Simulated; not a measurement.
# Cl4Co2, PBE0: a self-consistent calculation at fixed positions

Program: an electronic-structure code (development build), plane waves with its own PAW datasets. The cell is a known structure type with other elements put in, at an estimated volume. It was generated, and needn't be a real material.

## Input

Lengths are in Å, energies in eV and positions fractional. Keys for the starting density, mixing and convergence are left out.

```yaml
crystal:
  lattice:
    - [5.838013, 0.0, 0.0]
    - [0.0, 5.838013, 0.0]
    - [0.0, 0.0, 3.871669]
  atoms:
    - { symbol: Cl, position: [0.30369, 0.30369, 0.0] }
    - { symbol: Cl, position: [0.19631, 0.80369, 0.5] }
    - { symbol: Cl, position: [0.69631, 0.69631, 0.0] }
    - { symbol: Cl, position: [0.80369, 0.19631, 0.5] }
    - { symbol: Co, position: [0.0, 0.0, 0.0], spin: 3.0 }
    - { symbol: Co, position: [0.5, 0.5, 0.5], spin: -3.0 }
kpoints:
  mp_grid: { grid: [3, 3, 5], shift: [0, 0, 0] }
magnetization:
  spin_polarized: true
scf:
  occupations: { method: gaussian, width: 0.2289 }
hamiltonian:
  pseudopotentials: { kind: paw }
  xc: pbe0
basis:
  ecutwfc: 420
```

## Result

- Free energy: -14576.9855 eV per cell, -2429.4976 eV per atom (its zero depends on the PAW datasets)
- Energy extrapolated to zero smearing: -14576.9855 eV per cell
- Valence electrons: 62
- k-points at the start of the run: 12
- Spin: collinear
- Total spin moment of the cell: about 0.0 μB

Electrons near each atom are the smooth valence density's integral over a sphere (radii in Å: Cl 1.28, Co 1.39). The spheres may overlap, only waves up to 11 Å⁻¹ are summed, and the values aren't ionic charges. The spin moments are the program's own, from other spheres that don't overlap.

| Atom | Electrons | Spin moment, μB |
|---|---|---|
| Cl 1 | 6.26 | -0.03 |
| Cl 2 | 6.26 | 0.03 |
| Cl 3 | 6.26 | -0.03 |
| Cl 4 | 6.26 | 0.03 |
| Co 5 | 15.82 | 2.72 |
| Co 6 | 15.82 | -2.72 |

Long-wave Fourier components of the smooth valence density, as its integral over the cell times exp(-iG·r), in electrons:

| h k l | d, Å | Re | Im |
|---|---|---|---|
| 1 1 0 | 4.128 | 30.0 | 0.00 |
| 1 -1 0 | 4.128 | 30.0 | 0.00 |
| 0 1 1 | 3.227 | 20.4 | 0.00 |
| 0 1 -1 | 3.227 | 20.4 | 0.00 |
| 1 0 1 | 3.227 | 20.4 | 0.00 |
| 1 0 -1 | 3.227 | 20.4 | 0.00 |
| 0 2 0 | 2.919 | 14.0 | 0.00 |
| 2 0 0 | 2.919 | 14.0 | 0.00 |
| 1 1 1 | 2.824 | -11.4 | 0.00 |
| 1 1 -1 | 2.824 | -11.4 | 0.00 |
| 1 -1 1 | 2.824 | 11.4 | 0.00 |
| 1 -1 -1 | 2.824 | 11.4 | 0.00 |
| 1 2 0 | 2.611 | 6.61 | 0.00 |
| 1 -2 0 | 2.611 | -6.61 | 0.00 |

This state isn't known to be the ground state.
